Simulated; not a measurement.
# N2Cd4Se3, r2SCAN: a self-consistent calculation at fixed positions

Program: an electronic-structure code (development build), plane waves with its own PAW datasets. The cell is a known structure type with other elements put in, at an estimated volume. It was generated, and needn't be a real material.

## Input

Lengths are in Å, energies in eV and positions fractional. Keys for the starting density, mixing and convergence are left out.

```yaml
crystal:
  lattice:
    - [0.0, 3.8985, 0.0]
    - [6.561252, -1.94925, 0.0]
    - [0.160362, 1.94925, -7.767858]
  atoms:
    - { symbol: "N", position: [0.2874, 0.9347, 0.3599] }
    - { symbol: "N", position: [0.7126, 0.0653, 0.6401] }
    - { symbol: Cd, position: [0.2943, 0.73032, 0.14172] }
    - { symbol: Cd, position: [0.7057, 0.26968, 0.85828] }
    - { symbol: Se, position: [0.389, 0.5587, 0.7807] }
    - { symbol: Se, position: [0.611, 0.4413, 0.2193] }
    - { symbol: Se, position: [0.0, 0.0, 0.0] }
    - { symbol: Cd, position: [0.10692, 0.86064, 0.6468] }
    - { symbol: Cd, position: [0.89308, 0.13936, 0.3532] }
kpoints:
  mp_grid: { grid: [5, 3, 3], shift: [0.5, 0.0, 0.5] }
magnetization:
  spin_polarized: false
scf:
  occupations: { method: fermi_dirac }
  lower_state_search: "off"
hamiltonian:
  pseudopotentials: { kind: paw }
  xc: r2scan
basis:
  ecutwfc: 500
```

## Result

- Free energy: -50273.3579 eV per cell, -5585.9287 eV per atom (its zero depends on the PAW datasets)
- Energy extrapolated to zero smearing: -50273.2096 eV per cell
- Valence electrons: 138
- k-points at the start of the run: 23
- Spin: not polarised

Electrons near each atom are the smooth valence density's integral over a sphere (radii in Å: N 1.02, Cd 1.40, Se 1.40). The spheres may overlap, only waves up to 11 Å⁻¹ are summed, and the values aren't ionic charges.

| Atom | Electrons |
|---|---|
| N 1 | 4.54 |
| N 2 | 4.54 |
| Cd 3 | 18.67 |
| Cd 4 | 18.67 |
| Se 5 | 14.89 |
| Se 6 | 14.89 |
| Se 7 | 14.93 |
| Cd 8 | 18.63 |
| Cd 9 | 18.63 |

Long-wave Fourier components of the smooth valence density, as its integral over the cell times exp(-iG·r), in electrons:

| h k l | d, Å | Re | Im |
|---|---|---|---|
| 0 0 1 | 7.768 | 15.6 | 0.00 |
| 0 1 0 | 6.560 | 14.6 | 0.00 |
| 0 1 1 | 5.064 | -13.8 | 0.00 |
| 0 1 -1 | 4.962 | -10.5 | 0.00 |
| 0 0 2 | 3.884 | -27.0 | 0.00 |
| 1 0 1 | 3.638 | -7.65 | 0.00 |
| 1 -1 0 | 3.638 | -7.65 | 0.00 |
| 1 0 0 | 3.628 | 6.86 | 0.00 |
| 1 -1 1 | 3.628 | 6.86 | 0.00 |
| 0 1 2 | 3.373 | 69.4 | 0.00 |
| 0 1 -2 | 3.312 | -16.7 | 0.00 |
| 0 2 0 | 3.280 | 0.86 | 0.00 |
| 0 2 1 | 3.044 | -10.6 | 0.00 |
| 1 0 2 | 3.039 | -7.23 | 0.00 |

This state isn't known to be the ground state.
